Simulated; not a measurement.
# O4Ni2Na2, PBE +U: a self-consistent calculation at fixed positions

Program: an electronic-structure code (development build), plane waves with its own PAW datasets. The cell matches entry 4124638 of the Crystallography Open Database, at 1.034 times its volume per atom.

## Input

Lengths are in Å, energies in eV and positions fractional. Keys for the starting density, mixing and convergence are left out.

```yaml
crystal:
  lattice:
    - [2.69457722, 1.4458707, 0.0]
    - [5.38915444, -2.89174141, 0.0]
    - [1.97938688, 0.0, -5.29411119]
  atoms:
    - { symbol: O, position: [0.278, 0.139, 0.205] }
    - { symbol: O, position: [0.278, 0.639, 0.205] }
    - { symbol: O, position: [0.722, 0.361, 0.795] }
    - { symbol: O, position: [0.722, 0.861, 0.795] }
    - { symbol: Ni, position: [0.0, 0.0, 0.0] }
    - { symbol: Ni, position: [0.0, 0.5, 0.0] }
    - { symbol: Na, position: [0.5, 0.25, 0.5] }
    - { symbol: Na, position: [0.5, 0.75, 0.5] }
kpoints:
  mp_grid: { grid: [7, 4, 4], shift: [0.5, 0.5, 0.0] }
magnetization:
  spin_polarized: true
scf:
  occupations: { method: fermi_dirac }
hamiltonian:
  pseudopotentials: { kind: paw }
  xc: pbe
  hubbard:
    projectors: all-electron-ortho-atomic
    sites: [{ species: Ni, l: d, u: 2.92, j: 0.95 }]
basis:
  ecutwfc: 420
```

## Result

- Free energy: -16919.6384 eV per cell, -2114.9548 eV per atom (its zero depends on the PAW datasets)
- Energy extrapolated to zero smearing: -16919.6167 eV per cell
- Valence electrons: 78
- k-points at the start of the run: 56
- Spin: collinear
- Total spin moment of the cell: about 2.0 μB

Electrons near each atom are the smooth valence density's integral over a sphere (radii in Å: O 0.95, Ni 1.38, Na 1.40). The spheres may overlap, only waves up to 11 Å⁻¹ are summed, and the values aren't ionic charges. The spin moments are the program's own, from other spheres that don't overlap.

| Atom | Electrons | Spin moment, μB |
|---|---|---|
| O 1 | 5.62 | 0.01 |
| O 2 | 5.62 | 0.01 |
| O 3 | 5.62 | 0.01 |
| O 4 | 5.62 | 0.01 |
| Ni 5 | 17.93 | 0.93 |
| Ni 6 | 17.93 | 0.93 |
| Na 7 | 8.60 | 0.00 |
| Na 8 | 8.60 | 0.00 |

Long-wave Fourier components of the smooth valence density, as its integral over the cell times exp(-iG·r), in electrons:

| h k l | d, Å | Re | Im |
|---|---|---|---|
| 0 0 1 | 5.294 | 22.5 | 0.00 |
| 1 2 1 | 2.670 | 13.8 | 0.00 |
| 0 0 2 | 2.647 | 23.9 | 0.00 |
| 1 2 0 | 2.524 | 22.1 | 0.00 |
| 0 2 0 | 2.509 | 9.45 | 0.00 |
| 1 0 0 | 2.509 | 9.45 | 0.00 |
| 0 2 1 | 2.438 | 21.1 | 0.00 |
| 1 0 1 | 2.438 | 21.1 | 0.00 |
| 1 2 2 | 2.265 | 48.1 | 0.00 |
| 0 2 -1 | 2.128 | 44.8 | 0.00 |
| 1 0 -1 | 2.128 | 44.8 | 0.00 |
| 1 2 -1 | 2.020 | 3.22 | 0.00 |
| 0 2 2 | 2.003 | 5.80 | 0.00 |
| 1 0 2 | 2.003 | 5.80 | 0.00 |

This state isn't known to be the ground state.
